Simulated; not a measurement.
# Cs4O8Li2In2, BLYP: a self-consistent calculation at fixed positions

Program: an electronic-structure code (development build), plane waves with its own PAW datasets. The cell is a known structure type with other elements put in, at an estimated volume. It was generated, and needn't be a real material.

## Input

Lengths are in Å, energies in eV and positions fractional. Keys for the starting density, mixing and convergence are left out.

```yaml
crystal:
  lattice:
    - [6.187859, 0.0, 0.0]
    - [3.093929, -6.195967, 0.0]
    - [0.0, 0.0, -8.265682]
  atoms:
    - { symbol: Cs, position: [0.3936, 0.2128, 0.0489] }
    - { symbol: Cs, position: [0.6064, 0.7872, 0.5489] }
    - { symbol: O, position: [0.3626, 0.2748, 0.4132] }
    - { symbol: O, position: [0.6374, 0.7252, 0.9132] }
    - { symbol: O, position: [0.1024, 0.323, 0.7118] }
    - { symbol: O, position: [0.8976, 0.677, 0.2118] }
    - { symbol: O, position: [0.5746, 0.323, 0.7118] }
    - { symbol: O, position: [0.4254, 0.677, 0.2118] }
    - { symbol: Li, position: [0.8011, 0.3978, 0.8191] }
    - { symbol: Li, position: [0.1989, 0.6022, 0.3191] }
    - { symbol: Cs, position: [0.9317, 0.1366, 0.4074] }
    - { symbol: Cs, position: [0.0683, 0.8634, 0.9074] }
    - { symbol: O, position: [0.1617, 0.6766, 0.5609] }
    - { symbol: O, position: [0.8383, 0.3234, 0.0609] }
    - { symbol: In, position: [0.302, 0.396, 0.6059] }
    - { symbol: In, position: [0.698, 0.604, 0.1059] }
kpoints:
  mp_grid: { grid: [3, 3, 2], shift: [0.0, 0.0, 0.0] }
magnetization:
  spin_polarized: false
scf:
  occupations: { method: fermi_dirac }
  lower_state_search: "off"
hamiltonian:
  pseudopotentials: { kind: paw }
  xc: blyp
basis:
  ecutwfc: 420
```

## Result

- Free energy: -38940.2783 eV per cell, -2433.7674 eV per atom (its zero depends on the PAW datasets)
- Energy extrapolated to zero smearing: -38939.9777 eV per cell
- Valence electrons: 116
- k-points at the start of the run: 8
- Spin: not polarised

Electrons near each atom are the smooth valence density's integral over a sphere (radii in Å: Cs 1.40, O 0.95, Li 1.40, In 1.40). The spheres may overlap, only waves up to 11 Å⁻¹ are summed, and the values aren't ionic charges.

| Atom | Electrons |
|---|---|
| Cs 1 | 6.69 |
| Cs 2 | 6.69 |
| O 3 | 5.70 |
| O 4 | 5.70 |
| O 5 | 5.71 |
| O 6 | 5.71 |
| O 7 | 5.71 |
| O 8 | 5.71 |
| Li 9 | 3.52 |
| Li 10 | 3.52 |
| Cs 11 | 6.69 |
| Cs 12 | 6.69 |
| O 13 | 5.70 |
| O 14 | 5.70 |
| In 15 | 13.81 |
| In 16 | 13.81 |

Long-wave Fourier components of the smooth valence density, as its integral over the cell times exp(-iG·r), in electrons:

| h k l | d, Å | Re | Im |
|---|---|---|---|
| 0 1 0 | 6.196 | -26.8 | 0.00 |
| 1 0 0 | 5.536 | -6.13 | 0.00 |
| 1 1 0 | 5.536 | -6.13 | 0.00 |
| 0 1 1 | 4.958 | 12.0 | 9.97 |
| 0 1 -1 | 4.958 | -12.0 | 9.97 |
| 1 0 1 | 4.600 | 8.64 | 22.5 |
| 1 0 -1 | 4.600 | -8.64 | 22.5 |
| 1 1 1 | 4.600 | -8.64 | -22.5 |
| 1 1 -1 | 4.600 | 8.64 | -22.5 |
| 0 0 2 | 4.133 | 7.01 | -19.1 |
| 0 1 2 | 3.438 | 6.36 | 19.6 |
| 0 1 -2 | 3.438 | 6.36 | -19.6 |
| 1 2 0 | 3.436 | 16.0 | 0.00 |
| 1 -1 0 | 3.436 | 16.0 | 0.00 |

This state isn't known to be the ground state.
